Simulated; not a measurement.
# Ca3Au3Mg3, PBE: a self-consistent calculation at fixed positions

Program: an electronic-structure code (development build), plane waves with its own PAW datasets. The cell is a known structure type with other elements put in, then strained and with its atoms displaced. It was generated, and needn't be a real material.

## Input

Lengths are in Å, energies in eV and positions fractional. Keys for the starting density, mixing and convergence are left out.

```yaml
crystal:
  lattice:
    - [3.80785, 6.672451, 0.008706]
    - [-3.83753, 6.689586, -0.001936]
    - [0.005748, 0.002111, 4.148374]
  atoms:
    - { symbol: Ca, position: [0.576083, 0.416013, 0.5181] }
    - { symbol: Ca, position: [0.397654, 0.002627, 0.500013] }
    - { symbol: Ca, position: [0.01339, 0.591771, 0.497125] }
    - { symbol: Au, position: [0.343346, 0.319265, 0.021138] }
    - { symbol: Au, position: [0.661628, 0.671832, 0.9941] }
    - { symbol: Au, position: [0.983925, 0.005211, 0.506917] }
    - { symbol: Mg, position: [0.244816, 0.738473, 0.972658] }
    - { symbol: Mg, position: [0.738586, 0.984903, 0.002753] }
    - { symbol: Mg, position: [0.996088, 0.262743, 0.008957] }
kpoints:
  mp_grid: { grid: [3, 3, 4], shift: [0.5, 0.0, 0.0] }
magnetization:
  spin_polarized: false
scf:
  occupations: { method: fermi_dirac }
  lower_state_search: "off"
hamiltonian:
  pseudopotentials: { kind: paw }
  xc: pbe
basis:
  ecutwfc: 420
```

## Result

- Free energy: -50675.6832 eV per cell, -5630.6315 eV per atom (its zero depends on the PAW datasets)
- Energy extrapolated to zero smearing: -50675.6023 eV per cell
- Valence electrons: 117
- k-points at the start of the run: 19
- Spin: not polarised

Electrons near each atom are the smooth valence density's integral over a sphere (radii in Å: Ca 1.40, Au 1.40, Mg 1.40). The spheres may overlap, only waves up to 11 Å⁻¹ are summed, and the values aren't ionic charges.

| Atom | Electrons |
|---|---|
| Ca 1 | 8.45 |
| Ca 2 | 8.45 |
| Ca 3 | 8.45 |
| Au 4 | 17.89 |
| Au 5 | 17.86 |
| Au 6 | 17.87 |
| Mg 7 | 8.96 |
| Mg 8 | 8.99 |
| Mg 9 | 8.93 |

Long-wave Fourier components of the smooth valence density, as its integral over the cell times exp(-iG·r), in electrons:

| h k l | d, Å | Re | Im |
|---|---|---|---|
| 1 1 0 | 6.681 | 1.47 | 2.47 |
| 0 1 0 | 6.649 | 3.49 | 0.09 |
| 1 0 0 | 6.623 | 1.35 | 0.31 |
| 0 0 1 | 4.148 | 17.6 | 0.70 |
| 1 2 0 | 3.856 | 22.0 | 4.17 |
| 2 1 0 | 3.841 | 26.1 | -1.48 |
| 1 -1 0 | 3.823 | 25.6 | 3.70 |
| 1 1 1 | 3.526 | -15.7 | 2.46 |
| 1 1 -1 | 3.523 | -18.7 | -4.35 |
| 0 1 -1 | 3.522 | -11.0 | 0.28 |
| 1 0 1 | 3.520 | -16.8 | 0.86 |
| 0 1 1 | 3.517 | -17.6 | 1.03 |
| 1 0 -1 | 3.511 | -15.0 | 0.51 |
| 2 2 0 | 3.341 | 2.82 | 1.89 |

This state isn't known to be the ground state.
